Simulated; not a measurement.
# SnAs, r2SCAN: a self-consistent calculation at fixed positions

Program: an electronic-structure code (development build), plane waves with its own PAW datasets. The cell is a known structure type with other elements put in, at an estimated volume, with no exact symmetry. It was generated, and needn't be a real material.

## Input

Lengths are in Å, energies in eV and positions fractional. Keys for the starting density, mixing and convergence are left out.

```yaml
crystal:
  lattice:
    - [-0.08955139, 2.96554902, 3.1084844]
    - [2.97794979, 0.03952531, 2.9794077]
    - [3.04801081, 2.90653334, -0.03053571]
  atoms:
    - { symbol: Sn, position: [0.986042, 0.980009, 0.993065] }
    - { symbol: As, position: [0.244858, 0.223932, 0.24024] }
kpoints:
  mp_grid: { grid: [5, 5, 5], shift: [0.5, 0.5, 0.0] }
magnetization:
  spin_polarized: false
scf:
  occupations: { method: cold, width: 0.0188 }
  lower_state_search: "off"
hamiltonian:
  pseudopotentials: { kind: paw }
  xc: r2scan
basis:
  ecutwfc: 500
```

## Result

- Free energy: -10902.6263 eV per cell, -5451.3132 eV per atom (its zero depends on the PAW datasets)
- Energy extrapolated to zero smearing: -10902.6263 eV per cell
- Valence electrons: 29
- k-points at the start of the run: 63
- Spin: not polarised

Electrons near each atom are the smooth valence density's integral over a sphere (radii in Å: Sn 1.40, As 1.40). The spheres may overlap, only waves up to 11 Å⁻¹ are summed, and the values aren't ionic charges.

| Atom | Electrons |
|---|---|
| Sn 1 | 12.36 |
| As 2 | 14.23 |

Long-wave Fourier components of the smooth valence density, as its integral over the cell times exp(-iG·r), in electrons:

| h k l | d, Å | Re | Im |
|---|---|---|---|
| 1 0 0 | 3.579 | 9.61 | -10.3 |
| 0 0 1 | 3.485 | 9.79 | -10.6 |
| 1 1 1 | 3.445 | 5.97 | 12.9 |
| 0 1 0 | 3.384 | 10.6 | -9.62 |
| 1 1 0 | 3.055 | -1.93 | -0.24 |
| 0 1 1 | 3.055 | -1.77 | -0.89 |
| 1 0 1 | 2.915 | -1.95 | 0.14 |
| 1 0 -1 | 2.219 | 13.9 | 0.04 |
| 2 1 1 | 2.144 | 12.7 | 4.12 |
| 1 -1 0 | 2.114 | 13.1 | -1.20 |
| 1 2 1 | 2.106 | 12.0 | 5.15 |
| 1 1 2 | 2.103 | 12.5 | 4.01 |
| 0 1 -1 | 2.075 | 12.8 | 1.21 |
| 2 1 0 | 1.879 | 3.05 | 7.89 |

This state isn't known to be the ground state.
